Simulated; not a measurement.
# CsSb, a composed functional: a self-consistent calculation at fixed positions

Program: an electronic-structure code (development build), plane waves with its own PAW datasets. The cell is a known structure type with other elements put in, at an estimated volume. It was generated, and needn't be a real material.

## Input

Lengths are in Å, energies in eV and positions fractional. Keys for the starting density, mixing and convergence are left out.

```yaml
crystal:
  lattice:
    - [0.0, 3.428274, 3.428274]
    - [3.428274, 0.0, 3.428274]
    - [3.428274, 3.428274, 0.0]
  atoms:
    - { symbol: Cs, position: [0.0, 0.0, 0.0] }
    - { symbol: Sb, position: [0.5, 0.5, 0.5] }
kpoints:
  mp_grid: { grid: [3, 3, 3], shift: [0, 0, 0] }
magnetization:
  spin_polarized: false
scf:
  occupations: { method: fermi_dirac }
hamiltonian:
  pseudopotentials: { kind: paw }
  xc:
    exchange: hjs_pbesol
    correlation: pbesol
    exx: { coeff: 0.195, omega: 0.218 }
basis:
  ecutwfc: 420
```

## Result

The hybrid ran on the mesh above. Its free energy and density were then corrected to a 5×5×5 mesh, by adding the change that a PBEsol run showed between the two meshes.

- Free energy: -12033.3823 eV per cell, -6016.6912 eV per atom (its zero depends on the PAW datasets)
- Valence electrons: 24
- k-points at the start of the run: 4
- Spin: not polarised

Electrons near each atom are the smooth valence density's integral over a sphere (radii in Å: Cs 1.40, Sb 1.40). The spheres may overlap, only waves up to 11 Å⁻¹ are summed, and the values aren't ionic charges.

| Atom | Electrons |
|---|---|
| Cs 1 | 6.73 |
| Sb 2 | 13.03 |

Long-wave Fourier components of the smooth valence density, as its integral over the cell times exp(-iG·r), in electrons:

| h k l | d, Å | Re | Im |
|---|---|---|---|
| 0 0 1 | 3.959 | -6.18 | 0.00 |
| 0 1 0 | 3.959 | -6.18 | 0.00 |
| 1 0 0 | 3.959 | -6.18 | 0.00 |
| 1 1 1 | 3.959 | -6.18 | 0.00 |
| 0 1 1 | 3.428 | 13.6 | 0.00 |
| 1 0 1 | 3.428 | 13.6 | 0.00 |
| 1 1 0 | 3.428 | 13.6 | 0.00 |
| 0 1 -1 | 2.424 | 8.88 | 0.00 |
| 1 0 -1 | 2.424 | 8.88 | 0.00 |
| 1 1 2 | 2.424 | 8.88 | 0.00 |
| 1 2 1 | 2.424 | 8.88 | 0.00 |
| 1 -1 0 | 2.424 | 8.88 | 0.00 |
| 2 1 1 | 2.424 | 8.88 | 0.00 |
| 0 1 2 | 2.067 | -5.29 | 0.00 |

This state isn't known to be the ground state.
